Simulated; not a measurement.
# S4CdAl2, a composed functional: a self-consistent calculation at fixed positions

Program: an electronic-structure code (development build), plane waves with its own PAW datasets. The cell is a known structure type with other elements put in, at an estimated volume, with no exact symmetry. It was generated, and needn't be a real material.

## Input

Lengths are in Å, energies in eV and positions fractional. Keys for the starting density, mixing and convergence are left out.

```yaml
crystal:
  lattice:
    - [-0.11430243, 5.4198553, 0.07006014]
    - [5.44544544, -0.11430243, 0.07711449]
    - [2.59405604, 2.58780319, -5.00664821]
  atoms:
    - { symbol: S, position: [0.366759, 0.381403, 0.741745] }
    - { symbol: S, position: [0.616182, 0.11271, 0.263252] }
    - { symbol: S, position: [0.889887, 0.876882, 0.733569] }
    - { symbol: S, position: [0.121232, 0.628628, 0.249009] }
    - { symbol: Cd, position: [0.498839, 0.500645, 0.002122] }
    - { symbol: Al, position: [0.746131, 0.249361, 0.503559] }
    - { symbol: Al, position: [0.004324, 0.001943, 0.996007] }
kpoints:
  mp_grid: { grid: [4, 4, 4], shift: [0.0, 0.5, 0.5] }
magnetization:
  spin_polarized: false
scf:
  occupations: { method: methfessel_paxton, width: 0.1821 }
  lower_state_search: "off"
hamiltonian:
  pseudopotentials: { kind: paw }
  xc: { exchange: r2scan, correlation: pbe }
basis:
  ecutwfc: 500
```

## Result

- Free energy: -12979.9176 eV per cell, -1854.2739 eV per atom (its zero depends on the PAW datasets)
- Energy extrapolated to zero smearing: -12979.9176 eV per cell
- Valence electrons: 50
- k-points at the start of the run: 32
- Spin: not polarised

Electrons near each atom are the smooth valence density's integral over a sphere (radii in Å: S 1.32, Cd 1.40, Al 1.40). The spheres may overlap, only waves up to 11 Å⁻¹ are summed, and the values aren't ionic charges.

| Atom | Electrons |
|---|---|
| S 1 | 5.57 |
| S 2 | 5.53 |
| S 3 | 5.53 |
| S 4 | 5.54 |
| Cd 5 | 19.13 |
| Al 6 | 2.31 |
| Al 7 | 2.27 |

Long-wave Fourier components of the smooth valence density, as its integral over the cell times exp(-iG·r), in electrons:

| h k l | d, Å | Re | Im |
|---|---|---|---|
| 0 0 1 | 5.077 | 15.9 | -0.19 |
| 0 1 0 | 4.854 | -15.1 | -0.93 |
| 1 0 0 | 4.832 | -15.0 | 0.65 |
| 0 1 1 | 4.738 | -15.5 | 1.38 |
| 1 0 1 | 4.726 | -14.8 | -1.11 |
| 1 -1 0 | 3.922 | 15.4 | 0.08 |
| 1 1 1 | 3.759 | 15.1 | -0.20 |
| 1 -1 1 | 3.107 | 14.4 | 11.4 |
| 1 -1 -1 | 3.102 | 14.6 | -11.1 |
| 1 1 0 | 3.078 | 14.5 | 11.3 |
| 1 1 2 | 2.967 | 14.6 | -10.8 |
| 0 1 -1 | 2.912 | -13.3 | 0.35 |
| 1 0 -1 | 2.905 | -13.0 | -1.02 |
| 0 1 2 | 2.837 | -12.3 | 0.20 |

This state isn't known to be the ground state.
